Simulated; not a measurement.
# MnCs2F6, PBE: a self-consistent calculation at fixed positions

Program: an electronic-structure code (development build), plane waves with its own PAW datasets. The cell is a known structure type with other elements put in, at an estimated volume. It was generated, and needn't be a real material.

## Input

Lengths are in Å, energies in eV and positions fractional. Keys for the starting density, mixing and convergence are left out.

```yaml
crystal:
  lattice:
    - [0.0, 4.46223478, 4.46223478]
    - [4.46223478, 0.0, 4.46223478]
    - [4.46223478, 4.46223478, 0.0]
  atoms:
    - { symbol: Mn, position: [0.0, 0.0, 0.0], spin: 4.5 }
    - { symbol: Cs, position: [0.25, 0.25, 0.25] }
    - { symbol: Cs, position: [0.75, 0.75, 0.75] }
    - { symbol: F, position: [0.79634985, 0.20365015, 0.20365015] }
    - { symbol: F, position: [0.20365015, 0.79634985, 0.79634985] }
    - { symbol: F, position: [0.20365015, 0.79634985, 0.20365015] }
    - { symbol: F, position: [0.79634985, 0.20365015, 0.79634985] }
    - { symbol: F, position: [0.20365015, 0.20365015, 0.79634985] }
    - { symbol: F, position: [0.79634985, 0.79634985, 0.20365015] }
kpoints:
  mp_grid: { grid: [4, 4, 4], shift: [0.0, 0.0, 0.0] }
magnetization:
  spin_polarized: true
scf:
  occupations: { method: fermi_dirac }
hamiltonian:
  pseudopotentials: { kind: paw }
  xc: pbe
basis:
  ecutwfc: 420
```

## Result

- Free energy: -20098.4922 eV per cell, -2233.1658 eV per atom (its zero depends on the PAW datasets)
- Energy extrapolated to zero smearing: -20098.4922 eV per cell
- Valence electrons: 75
- k-points at the start of the run: 8
- Spin: collinear
- Total spin moment of the cell: about 3.0 μB

Electrons near each atom are the smooth valence density's integral over a sphere (radii in Å: Mn 1.40, Cs 1.40, F 0.96). The spheres may overlap, only waves up to 11 Å⁻¹ are summed, and the values aren't ionic charges. The spin moments are the program's own, from other spheres that don't overlap.

| Atom | Electrons | Spin moment, μB |
|---|---|---|
| Mn 1 | 16.50 | 2.36 |
| Cs 2 | 6.69 | 0.00 |
| Cs 3 | 6.69 | 0.00 |
| F 4 | 6.71 | 0.04 |
| F 5 | 6.71 | 0.04 |
| F 6 | 6.71 | 0.04 |
| F 7 | 6.71 | 0.04 |
| F 8 | 6.71 | 0.04 |
| F 9 | 6.71 | 0.04 |

Long-wave Fourier components of the smooth valence density, as its integral over the cell times exp(-iG·r), in electrons:

| h k l | d, Å | Re | Im |
|---|---|---|---|
| 0 0 1 | 5.152 | 23.9 | 0.00 |
| 0 1 0 | 5.152 | 23.9 | 0.00 |
| 1 0 0 | 5.152 | 23.9 | 0.00 |
| 1 1 1 | 5.152 | 23.9 | 0.00 |
| 0 1 1 | 4.462 | 16.3 | 0.00 |
| 1 0 1 | 4.462 | 16.3 | 0.00 |
| 1 1 0 | 4.462 | 16.3 | 0.00 |
| 0 1 -1 | 3.155 | 9.46 | 0.00 |
| 1 0 -1 | 3.155 | 9.46 | 0.00 |
| 1 1 2 | 3.155 | 9.46 | 0.00 |
| 1 2 1 | 3.155 | 9.46 | 0.00 |
| 1 -1 0 | 3.155 | 9.46 | 0.00 |
| 2 1 1 | 3.155 | 9.46 | 0.00 |
| 0 1 2 | 2.691 | 7.44 | 0.00 |

This state isn't known to be the ground state.
